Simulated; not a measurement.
# Sc2O2W2, revPBE: a self-consistent calculation at fixed positions

Program: an electronic-structure code (development build), plane waves with its own PAW datasets. The cell is a known structure type with other elements put in, at an estimated volume. It was generated, and needn't be a real material.

## Input

Lengths are in Å, energies in eV and positions fractional. Keys for the starting density, mixing and convergence are left out.

```yaml
crystal:
  lattice:
    - [3.272307, 0.0, 0.0]
    - [0.0, 3.272307, 0.0]
    - [0.0, 0.0, 7.337463]
  atoms:
    - { symbol: Sc, position: [0.0, 0.5, 0.131] }
    - { symbol: Sc, position: [0.5, 0.0, 0.869] }
    - { symbol: O, position: [0.0, 0.0, 0.0] }
    - { symbol: O, position: [0.5, 0.5, 0.0] }
    - { symbol: W, position: [0.0, 0.5, 0.672] }
    - { symbol: W, position: [0.5, 0.0, 0.328] }
kpoints:
  mp_grid: { grid: [6, 6, 3], shift: [0.5, 0.5, 0.5] }
magnetization:
  spin_polarized: false
scf:
  occupations: { method: fermi_dirac }
  lower_state_search: "off"
hamiltonian:
  pseudopotentials: { kind: paw }
  xc: revpbe
basis:
  ecutwfc: 420
```

## Result

- Free energy: -26196.1285 eV per cell, -4366.0214 eV per atom (its zero depends on the PAW datasets)
- Energy extrapolated to zero smearing: -26196.0350 eV per cell
- Valence electrons: 62
- k-points at the start of the run: 12
- Spin: not polarised

Electrons near each atom are the smooth valence density's integral over a sphere (radii in Å: Sc 1.40, O 0.95, W 1.40). The spheres may overlap, only waves up to 11 Å⁻¹ are summed, and the values aren't ionic charges.

| Atom | Electrons |
|---|---|
| Sc 1 | 11.42 |
| Sc 2 | 11.42 |
| O 3 | 6.00 |
| O 4 | 6.00 |
| W 5 | 12.21 |
| W 6 | 12.21 |

Long-wave Fourier components of the smooth valence density, as its integral over the cell times exp(-iG·r), in electrons:

| h k l | d, Å | Re | Im |
|---|---|---|---|
| 0 0 1 | 7.338 | 13.0 | 0.00 |
| 0 0 2 | 3.669 | -1.24 | 0.00 |
| 0 1 1 | 2.989 | 0.00 | -3.27 |
| 0 1 -1 | 2.989 | 0.00 | 3.27 |
| 1 0 1 | 2.989 | 0.00 | 3.27 |
| 1 0 -1 | 2.989 | 0.00 | -3.27 |
| 0 0 3 | 2.446 | 10.8 | 0.00 |
| 0 1 2 | 2.442 | 0.00 | 19.8 |
| 0 1 -2 | 2.442 | 0.00 | -19.8 |
| 1 0 2 | 2.442 | 0.00 | -19.8 |
| 1 0 -2 | 2.442 | 0.00 | 19.8 |
| 1 1 0 | 2.314 | -12.5 | 0.00 |
| 1 -1 0 | 2.314 | -12.5 | 0.00 |
| 1 1 1 | 2.207 | 5.02 | 0.00 |

This state isn't known to be the ground state.
